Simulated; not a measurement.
# ScH2, r2SCAN: a self-consistent calculation at fixed positions

Program: an electronic-structure code (development build), plane waves with its own PAW datasets. The cell is a known structure type with other elements put in, then strained and with its atoms displaced. It was generated, and needn't be a real material.

## Input

Lengths are in Å, energies in eV and positions fractional. Keys for the starting density, mixing and convergence are left out.

```yaml
crystal:
  lattice:
    - [0.054463, 2.427575, 2.570817]
    - [2.418931, 0.092, 2.53328]
    - [2.482283, 2.453391, 0.028647]
  atoms:
    - { symbol: Sc, position: [0.019587, 0.936541, 0.975448] }
    - { symbol: H, position: [0.209833, 0.244844, 0.244583] }
    - { symbol: H, position: [0.757775, 0.802982, 0.68733] }
kpoints:
  mp_grid: { grid: [6, 6, 6], shift: [0.5, 0.5, 0.0] }
magnetization:
  spin_polarized: false
scf:
  occupations: { method: fermi_dirac }
  lower_state_search: "off"
hamiltonian:
  pseudopotentials: { kind: paw }
  xc: r2scan
basis:
  ecutwfc: 500
```

## Result

- Free energy: -2174.4469 eV per cell, -724.8156 eV per atom (its zero depends on the PAW datasets)
- Energy extrapolated to zero smearing: -2174.4337 eV per cell
- Valence electrons: 13
- k-points at the start of the run: 108
- Spin: not polarised

Electrons near each atom are the smooth valence density's integral over a sphere (radii in Å: Sc 1.40, H 0.66). The spheres may overlap, only waves up to 11 Å⁻¹ are summed, and the values aren't ionic charges.

| Atom | Electrons |
|---|---|
| Sc 1 | 9.54 |
| H 2 | 0.71 |
| H 3 | 0.70 |

Long-wave Fourier components of the smooth valence density, as its integral over the cell times exp(-iG·r), in electrons:

| h k l | d, Å | Re | Im |
|---|---|---|---|
| 1 1 1 | 2.897 | 5.30 | 2.50 |
| 0 0 1 | 2.853 | 5.66 | 0.86 |
| 1 0 0 | 2.808 | 6.08 | -0.70 |
| 0 1 0 | 2.752 | 5.57 | 2.21 |
| 1 1 0 | 2.537 | 3.95 | 1.55 |
| 0 1 1 | 2.421 | 3.14 | 2.65 |
| 1 0 1 | 2.392 | 3.92 | -0.23 |
| 2 1 1 | 1.764 | 3.96 | 1.21 |
| 1 0 -1 | 1.756 | 3.96 | -1.01 |
| 1 2 1 | 1.748 | 2.99 | 2.44 |
| 1 1 2 | 1.745 | 3.49 | 2.11 |
| 0 1 -1 | 1.717 | 3.78 | 0.52 |
| 1 -1 0 | 1.661 | 3.30 | -1.33 |
| 2 2 1 | 1.532 | 2.18 | 1.65 |

This state isn't known to be the ground state.
